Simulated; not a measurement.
# S5Cd2Mg2, B3LYP5: a self-consistent calculation at fixed positions

Program: an electronic-structure code (development build), plane waves with its own PAW datasets. The cell is a known structure type with other elements put in, at an estimated volume. It was generated, and needn't be a real material.

## Input

Lengths are in Å, energies in eV and positions fractional. Keys for the starting density, mixing and convergence are left out.

```yaml
crystal:
  lattice:
    - [3.820873, 0.0, 0.0]
    - [-1.910436, 3.308975, 0.0]
    - [-1.910436, 1.102992, 15.306645]
  atoms:
    - { symbol: S, position: [0.607, 0.393, 0.821] }
    - { symbol: S, position: [0.469, 0.531, 0.407] }
    - { symbol: S, position: [0.744, 0.256, 0.232] }
    - { symbol: S, position: [0.005, 0.995, 0.015] }
    - { symbol: S, position: [0.868, 0.132, 0.604] }
    - { symbol: Cd, position: [0.106, 0.894, 0.318] }
    - { symbol: Cd, position: [0.921, 0.079, 0.763] }
    - { symbol: Mg, position: [0.691, 0.309, 0.073] }
    - { symbol: Mg, position: [0.521, 0.479, 0.563] }
kpoints:
  mp_grid: { grid: [3, 3, 1], shift: [0, 0, 0] }
magnetization:
  spin_polarized: false
scf:
  occupations: { method: fermi_dirac }
hamiltonian:
  pseudopotentials: { kind: paw }
  xc: b3lyp5
basis:
  ecutwfc: 420
```

## Result

The hybrid ran on the mesh above. Its free energy and density were then corrected to a 5×5×2 mesh, by adding the change that a BLYP run showed between the two meshes.

- Free energy: -24909.4856 eV per cell, -2767.7206 eV per atom (its zero depends on the PAW datasets)
- Valence electrons: 90
- k-points at the start of the run: 4
- Spin: not polarised

Electrons near each atom are the smooth valence density's integral over a sphere (radii in Å: S 1.32, Cd 1.40, Mg 1.40). The spheres may overlap, only waves up to 11 Å⁻¹ are summed, and the values aren't ionic charges.

| Atom | Electrons |
|---|---|
| S 1 | 5.41 |
| S 2 | 5.33 |
| S 3 | 5.33 |
| S 4 | 5.35 |
| S 5 | 5.62 |
| Cd 6 | 18.83 |
| Cd 7 | 19.05 |
| Mg 8 | 9.24 |
| Mg 9 | 9.46 |

Long-wave Fourier components of the smooth valence density, as its integral over the cell times exp(-iG·r), in electrons:

| h k l | d, Å | Re | Im |
|---|---|---|---|
| 0 0 1 | 15.307 | -7.25 | 0.39 |
| 0 0 2 | 7.653 | -18.1 | 4.85 |
| 0 0 3 | 5.102 | 11.8 | -10.4 |
| 0 0 4 | 3.827 | 10.5 | -38.1 |
| 0 1 0 | 3.300 | 13.5 | -12.5 |
| 1 0 0 | 3.300 | 13.5 | 12.5 |
| 1 -1 -1 | 3.300 | 13.4 | -12.5 |
| 0 1 1 | 3.275 | 16.1 | -7.91 |
| 1 -1 0 | 3.275 | 16.1 | -7.88 |
| 1 0 -1 | 3.275 | 16.1 | 7.91 |
| 0 1 -1 | 3.179 | -8.75 | -10.2 |
| 1 0 1 | 3.179 | -8.75 | 10.2 |
| 1 -1 -2 | 3.179 | -8.66 | -10.2 |
| 0 1 2 | 3.113 | -35.1 | 10.3 |

This state isn't known to be the ground state.
